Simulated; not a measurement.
# Mg10Na10Sb10, r2SCAN: a self-consistent calculation at fixed positions

Program: an electronic-structure code (development build), plane waves with its own PAW datasets. The cell is a slab in vacuum. It was generated, and needn't be a real material.

## Input

Lengths are in Å, energies in eV and positions fractional. Keys for the starting density, mixing and convergence are left out.

```yaml
crystal:
  lattice:
    - [4.720463, 0.0, 0.0]
    - [0.179788, -7.812239, 0.0]
    - [0.0, 0.0, 38.6610731]
  atoms:
    - { symbol: Mg, position: [0.989529, 0.004594, 0.22365988] }
    - { symbol: Mg, position: [0.997896, 0.018553, 0.34197375] }
    - { symbol: Mg, position: [0.046509, 0.015914, 0.46616613] }
    - { symbol: Mg, position: [0.969333, 0.027198, 0.5850624] }
    - { symbol: Mg, position: [0.996996, 0.046429, 0.71004779] }
    - { symbol: Mg, position: [0.521689, 0.008717, 0.27793169] }
    - { symbol: Mg, position: [0.527616, 0.002417, 0.40549651] }
    - { symbol: Mg, position: [0.532853, 0.025588, 0.52952262] }
    - { symbol: Mg, position: [0.537266, 0.037668, 0.64739308] }
    - { symbol: Mg, position: [0.546931, 0.033664, 0.77507386] }
    - { symbol: Na, position: [0.470221, 0.625933, 0.21985939] }
    - { symbol: Na, position: [0.495952, 0.64963, 0.34013618] }
    - { symbol: Na, position: [0.474018, 0.63557, 0.46660954] }
    - { symbol: Na, position: [0.520563, 0.645777, 0.58750027] }
    - { symbol: Na, position: [0.485818, 0.670548, 0.71171056] }
    - { symbol: Na, position: [0.977366, 0.371679, 0.28431756] }
    - { symbol: Na, position: [0.999899, 0.376844, 0.40116991] }
    - { symbol: Na, position: [0.99597, 0.387951, 0.52975455] }
    - { symbol: Na, position: [0.029886, 0.375556, 0.65799897] }
    - { symbol: Na, position: [0.996808, 0.368134, 0.77933481] }
    - { symbol: Sb, position: [0.508925, 0.233808, 0.22201331] }
    - { symbol: Sb, position: [0.513852, 0.260779, 0.34823001] }
    - { symbol: Sb, position: [0.53705, 0.251191, 0.46410601] }
    - { symbol: Sb, position: [0.482335, 0.234196, 0.5908113] }
    - { symbol: Sb, position: [0.523875, 0.265146, 0.71673893] }
    - { symbol: Sb, position: [0.981922, 0.7567, 0.28115916] }
    - { symbol: Sb, position: [0.993678, 0.7803, 0.40477342] }
    - { symbol: Sb, position: [0.005207, 0.795325, 0.52893425] }
    - { symbol: Sb, position: [0.97074, 0.790755, 0.65412003] }
    - { symbol: Sb, position: [0.996096, 0.819135, 0.78014061] }
kpoints:
  mp_grid: { grid: [4, 3, 1], shift: [0.0, 0.5, 0.0] }
magnetization:
  spin_polarized: false
scf:
  occupations: { method: fermi_dirac }
  lower_state_search: "off"
hamiltonian:
  pseudopotentials: { kind: paw }
  xc: r2scan
efield:
  axis: 3
  dipole_correction: true
basis:
  ecutwfc: 500
```

## Result

- Free energy: -99155.9832 eV per cell, -3305.1994 eV per atom (its zero depends on the PAW datasets)
- Energy extrapolated to zero smearing: -99155.9600 eV per cell
- Valence electrons: 340
- k-points at the start of the run: 7
- Spin: not polarised

Electrons near each atom are the smooth valence density's integral over a sphere (radii in Å: Mg 1.40, Na 1.40, Sb 1.40). The spheres may overlap, only waves up to 11 Å⁻¹ are summed, and the values aren't ionic charges.

| Atom | Electrons |
|---|---|
| Mg 1 | 8.77 |
| Mg 2 | 8.74 |
| Mg 3 | 8.78 |
| Mg 4 | 8.88 |
| Mg 5 | 8.82 |
| Mg 6 | 8.81 |
| Mg 7 | 8.83 |
| Mg 8 | 8.83 |
| Mg 9 | 8.87 |
| Mg 10 | 8.83 |
| Na 11 | 8.16 |
| Na 12 | 8.20 |
| Na 13 | 8.18 |
| Na 14 | 8.16 |
| Na 15 | 8.17 |
| Na 16 | 8.20 |
| Na 17 | 8.21 |
| Na 18 | 8.17 |
| Na 19 | 8.18 |
| Na 20 | 8.12 |
| Sb 21 | 13.14 |
| Sb 22 | 13.16 |
| Sb 23 | 13.17 |
| Sb 24 | 13.27 |
| Sb 25 | 13.20 |
| Sb 26 | 13.17 |
| Sb 27 | 13.19 |
| Sb 28 | 13.21 |
| Sb 29 | 13.16 |
| Sb 30 | 13.08 |

Long-wave Fourier components of the smooth valence density, as its integral over the cell times exp(-iG·r), in electrons:

| h k l | d, Å | Re | Im |
|---|---|---|---|
| 0 0 1 | 38.661 | -164 | -3.06 |
| 0 0 2 | 19.331 | -59.6 | 1.05 |
| 0 0 3 | 12.887 | 26.4 | 1.76 |
| 0 0 4 | 9.665 | 45.2 | -0.03 |
| 0 1 0 | 7.812 | 53.0 | -11.4 |
| 0 0 5 | 7.732 | 12.0 | -0.85 |
| 0 1 1 | 7.657 | -26.5 | 11.0 |
| 0 1 -1 | 7.657 | -23.0 | -1.38 |
| 0 1 2 | 7.243 | -14.9 | 0.55 |
| 0 1 -2 | 7.243 | -1.73 | 6.30 |
| 0 1 3 | 6.681 | -0.89 | -0.75 |
| 0 1 -3 | 6.681 | -0.47 | -2.55 |
| 0 0 6 | 6.444 | -28.4 | -5.28 |
| 0 1 4 | 6.076 | 19.0 | -3.77 |

This state isn't known to be the ground state.
